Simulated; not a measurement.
# BaSm2CoO5, PBE: a self-consistent calculation at fixed positions

Program: an electronic-structure code (development build), plane waves with its own PAW datasets. The cell is strained, with displaced atoms. It was generated, and needn't be a real material.

## Input

Lengths are in Å, energies in eV and positions fractional. Keys for the starting density, mixing and convergence are left out.

```yaml
crystal:
  lattice:
    - [-0.062684, 5.939461, -0.077153]
    - [3.859039, -0.040225, -0.008271]
    - [1.910955, 3.026099, -5.798186]
  atoms:
    - { symbol: Ba, position: [0.007301, 0.052913, 0.995053] }
    - { symbol: Sm, position: [0.70188, 0.20236, 0.599252] }
    - { symbol: Sm, position: [0.31918, 0.748154, 0.397272] }
    - { symbol: Co, position: [0.534541, 0.528942, 0.966198] }
    - { symbol: O, position: [0.502903, 0.01346, 0.982182] }
    - { symbol: O, position: [0.080571, 0.357288, 0.322849] }
    - { symbol: O, position: [0.611401, 0.37147, 0.287732] }
    - { symbol: O, position: [0.895652, 0.62873, 0.70951] }
    - { symbol: O, position: [0.418154, 0.622111, 0.712007] }
kpoints:
  mp_grid: { grid: [4, 5, 3], shift: [0.5, 0.0, 0.0] }
magnetization:
  spin_polarized: false
scf:
  occupations: { method: fermi_dirac }
  lower_state_search: "off"
hamiltonian:
  pseudopotentials: { kind: paw }
  xc: pbe
basis:
  ecutwfc: 420
```

## Result

- Free energy: -30402.7724 eV per cell, -3378.0858 eV per atom (its zero depends on the PAW datasets)
- Energy extrapolated to zero smearing: -30402.0352 eV per cell
- Valence electrons: 89
- k-points at the start of the run: 30
- Spin: not polarised

Electrons near each atom are the smooth valence density's integral over a sphere (radii in Å: Ba 1.40, Sm 1.40, Co 1.39, O 0.95). The spheres may overlap, only waves up to 11 Å⁻¹ are summed, and the values aren't ionic charges.

| Atom | Electrons |
|---|---|
| Ba 1 | 7.37 |
| Sm 2 | 13.97 |
| Sm 3 | 13.79 |
| Co 4 | 17.01 |
| O 5 | 5.73 |
| O 6 | 5.63 |
| O 7 | 5.61 |
| O 8 | 5.63 |
| O 9 | 5.64 |

Long-wave Fourier components of the smooth valence density, as its integral over the cell times exp(-iG·r), in electrons:

| h k l | d, Å | Re | Im |
|---|---|---|---|
| 0 0 1 | 5.754 | 0.15 | 4.26 |
| 1 0 1 | 5.334 | -21.3 | -0.73 |
| 1 0 0 | 5.220 | -22.5 | 5.21 |
| 0 1 1 | 3.663 | -4.70 | 0.13 |
| 0 1 0 | 3.653 | -14.9 | 0.52 |
| 1 -1 0 | 3.267 | -5.48 | 4.16 |
| 1 0 2 | 3.261 | 3.16 | -4.30 |
| 1 1 1 | 3.204 | -6.47 | -5.55 |
| 1 0 -1 | 3.184 | 1.60 | 5.19 |
| 2 0 1 | 2.969 | 19.1 | -3.45 |
| 0 0 2 | 2.877 | 9.21 | 7.71 |
| 1 -1 1 | 2.854 | 25.4 | -0.46 |
| 1 -1 -1 | 2.828 | 21.2 | -6.39 |
| 1 1 2 | 2.821 | 22.2 | 0.05 |

This state isn't known to be the ground state.
